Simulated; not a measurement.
# Cl6Tb2Au, PBE: a self-consistent calculation at fixed positions

Program: an electronic-structure code (development build), plane waves with its own PAW datasets. The cell is a crystal's, with a point defect. It was generated, and needn't be a real material.

## Input

Lengths are in Å, energies in eV and positions fractional. Keys for the starting density, mixing and convergence are left out.

```yaml
crystal:
  lattice:
    - [3.327684, 6.047061, 0.033499]
    - [-3.138459, 5.937812, 0.238702]
    - [-0.253578, -3.84906, 6.134574]
  atoms:
    - { symbol: Cl, position: [0.071048, 0.417636, 0.242491] }
    - { symbol: Cl, position: [0.767081, 0.055085, 0.264308] }
    - { symbol: Cl, position: [0.394479, 0.767485, 0.240439] }
    - { symbol: Cl, position: [0.916692, 0.530235, 0.713554] }
    - { symbol: Cl, position: [0.244907, 0.926211, 0.739324] }
    - { symbol: Cl, position: [0.566233, 0.235918, 0.734289] }
    - { symbol: Tb, position: [0.379006, 0.32863, 0.033827] }
    - { symbol: Tb, position: [0.712169, 0.685597, 0.041918] }
    - { symbol: Au, position: [0.242004, 0.160203, 0.45252] }
kpoints:
  mp_grid: { grid: [4, 4, 3], shift: [0.0, 0.5, 0.5] }
magnetization:
  spin_polarized: false
scf:
  occupations: { method: fermi_dirac }
  lower_state_search: "off"
hamiltonian:
  pseudopotentials: { kind: paw }
  xc: pbe
basis:
  ecutwfc: 420
```

## Result

- Free energy: -39516.7083 eV per cell, -4390.7454 eV per atom (its zero depends on the PAW datasets)
- Energy extrapolated to zero smearing: -39515.8231 eV per cell
- Valence electrons: 99
- k-points at the start of the run: 24
- Spin: not polarised

Electrons near each atom are the smooth valence density's integral over a sphere (radii in Å: Cl 1.28, Tb 1.40, Au 1.40). The spheres may overlap, only waves up to 11 Å⁻¹ are summed, and the values aren't ionic charges.

| Atom | Electrons |
|---|---|
| Cl 1 | 6.54 |
| Cl 2 | 6.35 |
| Cl 3 | 6.33 |
| Cl 4 | 6.20 |
| Cl 5 | 6.18 |
| Cl 6 | 6.30 |
| Tb 7 | 16.85 |
| Tb 8 | 17.01 |
| Au 9 | 18.00 |

Long-wave Fourier components of the smooth valence density, as its integral over the cell times exp(-iG·r), in electrons:

| h k l | d, Å | Re | Im |
|---|---|---|---|
| 0 0 1 | 6.211 | 13.5 | -12.5 |
| 1 1 -1 | 5.621 | -2.45 | 6.65 |
| 0 1 0 | 5.481 | -3.89 | -14.1 |
| 1 0 0 | 5.456 | -13.1 | -12.5 |
| 1 1 0 | 5.148 | -30.4 | -5.11 |
| 1 0 -1 | 4.978 | -13.1 | 16.0 |
| 0 1 -1 | 4.644 | -19.8 | 13.4 |
| 0 1 1 | 3.726 | -18.4 | 11.7 |
| 1 1 -2 | 3.594 | -24.9 | -2.81 |
| 1 0 1 | 3.565 | -15.5 | 16.7 |
| 2 1 -1 | 3.448 | 16.1 | -22.8 |
| 1 2 -1 | 3.342 | 23.7 | -12.7 |
| 1 1 1 | 3.233 | -3.19 | 16.9 |
| 1 -1 0 | 3.227 | 22.3 | -11.7 |

This state isn't known to be the ground state.
